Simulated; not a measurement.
# RbCd4As3, PBEsol: a self-consistent calculation at fixed positions

Program: an electronic-structure code (development build), plane waves with its own PAW datasets. The cell is a known structure type with other elements put in, then strained and with its atoms displaced. It was generated, and needn't be a real material.

## Input

Lengths are in Å, energies in eV and positions fractional. Keys for the starting density, mixing and convergence are left out.

```yaml
crystal:
  lattice:
    - [4.482561, 0.007024, -0.033303]
    - [0.007024, 4.329245, -0.037309]
    - [-0.082671, -0.092614, 10.826372]
  atoms:
    - { symbol: Rb, position: [0.021817, 0.943321, 0.501376] }
    - { symbol: Cd, position: [0.97043, 0.58456, 0.170692] }
    - { symbol: Cd, position: [0.52372, 0.950525, 0.167887] }
    - { symbol: Cd, position: [0.969991, 0.500757, 0.833538] }
    - { symbol: Cd, position: [0.474716, 0.991858, 0.861481] }
    - { symbol: As, position: [0.460671, 0.476011, 0.280234] }
    - { symbol: As, position: [0.461155, 0.499528, 0.701017] }
    - { symbol: As, position: [0.960132, 0.968824, 0.995252] }
kpoints:
  mp_grid: { grid: [4, 4, 2], shift: [0.0, 0.0, 0.0] }
magnetization:
  spin_polarized: false
scf:
  occupations: { method: fermi_dirac, width: 0.1407 }
  lower_state_search: "off"
hamiltonian:
  pseudopotentials: { kind: paw }
  xc: pbesol
basis:
  ecutwfc: 420
```

## Result

- Free energy: -50392.6827 eV per cell, -6299.0853 eV per atom (its zero depends on the PAW datasets)
- Energy extrapolated to zero smearing: -50392.6386 eV per cell
- Valence electrons: 134
- k-points at the start of the run: 20
- Spin: not polarised

Electrons near each atom are the smooth valence density's integral over a sphere (radii in Å: Rb 1.40, Cd 1.40, As 1.40). The spheres may overlap, only waves up to 11 Å⁻¹ are summed, and the values aren't ionic charges.

| Atom | Electrons |
|---|---|
| Rb 1 | 7.44 |
| Cd 2 | 18.97 |
| Cd 3 | 18.99 |
| Cd 4 | 18.81 |
| Cd 5 | 18.81 |
| As 6 | 14.26 |
| As 7 | 14.02 |
| As 8 | 14.22 |

Long-wave Fourier components of the smooth valence density, as its integral over the cell times exp(-iG·r), in electrons:

| h k l | d, Å | Re | Im |
|---|---|---|---|
| 0 0 1 | 10.824 | 39.8 | -2.15 |
| 0 0 2 | 5.412 | -33.1 | 0.63 |
| 1 0 0 | 4.482 | -6.37 | 2.13 |
| 0 1 0 | 4.329 | -5.49 | 16.6 |
| 1 0 -1 | 4.163 | 5.36 | 5.49 |
| 1 0 1 | 4.119 | 12.9 | 9.84 |
| 0 1 -1 | 4.043 | 6.66 | 9.56 |
| 0 1 1 | 3.996 | 24.0 | 5.34 |
| 0 0 3 | 3.608 | -36.6 | 12.9 |
| 1 0 -2 | 3.478 | 25.8 | 1.86 |
| 1 0 2 | 3.427 | 32.1 | 4.44 |
| 0 1 -2 | 3.409 | 28.9 | -4.26 |
| 0 1 2 | 3.353 | 47.7 | 2.02 |
| 1 1 0 | 3.118 | -20.4 | 9.06 |

This state isn't known to be the ground state.
